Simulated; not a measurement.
# Gd2Hg2, PBE: a self-consistent calculation at fixed positions

Program: an electronic-structure code (development build), plane waves with its own PAW datasets. The cell matches entry 1523855 of the Crystallography Open Database, at 1.011 times its volume per atom.

## Input

Lengths are in Å, energies in eV and positions fractional. Keys for the starting density, mixing and convergence are left out.

```yaml
crystal:
  lattice:
    - [3.73281869, 0.0, 0.0]
    - [0.0, 7.46563739, 0.0]
    - [0.0, 0.0, 3.73281869]
  atoms:
    - { symbol: Gd, position: [0.0, 0.0, 0.0] }
    - { symbol: Gd, position: [0.0, 0.5, 0.0] }
    - { symbol: Hg, position: [0.5, 0.25, 0.5] }
    - { symbol: Hg, position: [0.5, 0.75, 0.5] }
kpoints:
  mp_grid: { grid: [5, 3, 5], shift: [0.0, 0.0, 0.0] }
magnetization:
  spin_polarized: true
scf:
  occupations: { method: fermi_dirac }
hamiltonian:
  pseudopotentials: { kind: paw }
  xc: pbe
basis:
  ecutwfc: 420
```

## Result

- Free energy: -46293.4846 eV per cell, -11573.3711 eV per atom (its zero depends on the PAW datasets)
- Energy extrapolated to zero smearing: -46293.3911 eV per cell
- Valence electrons: 76
- k-points at the start of the run: 12
- Spin: collinear
- Total spin moment of the cell: about 14.9 μB

Electrons near each atom are the smooth valence density's integral over a sphere (radii in Å: Gd 1.40, Hg 1.40). The spheres may overlap, only waves up to 11 Å⁻¹ are summed, and the values aren't ionic charges. The spin moments are the program's own, from other spheres that don't overlap.

| Atom | Electrons | Spin moment, μB |
|---|---|---|
| Gd 1 | 15.69 | 7.12 |
| Gd 2 | 15.69 | 7.12 |
| Hg 3 | 18.67 | 0.04 |
| Hg 4 | 18.67 | 0.04 |

Long-wave Fourier components of the smooth valence density, as its integral over the cell times exp(-iG·r), in electrons:

| h k l | d, Å | Re | Im |
|---|---|---|---|
| 0 2 0 | 3.733 | -4.77 | 0.00 |
| 0 0 1 | 3.733 | -4.78 | 0.00 |
| 1 0 0 | 3.733 | -4.78 | 0.00 |
| 0 2 1 | 2.639 | 40.5 | 0.00 |
| 0 2 -1 | 2.639 | 40.5 | 0.00 |
| 1 2 0 | 2.639 | 40.5 | 0.00 |
| 1 -2 0 | 2.639 | 40.5 | 0.00 |
| 1 0 1 | 2.639 | 40.5 | 0.00 |
| 1 0 -1 | 2.639 | 40.5 | 0.00 |
| 1 2 1 | 2.155 | -2.49 | 0.00 |
| 1 2 -1 | 2.155 | -2.49 | 0.00 |
| 1 -2 1 | 2.155 | -2.49 | 0.00 |
| 1 -2 -1 | 2.155 | -2.49 | 0.00 |
| 0 4 0 | 1.866 | 25.4 | 0.00 |

This state isn't known to be the ground state.
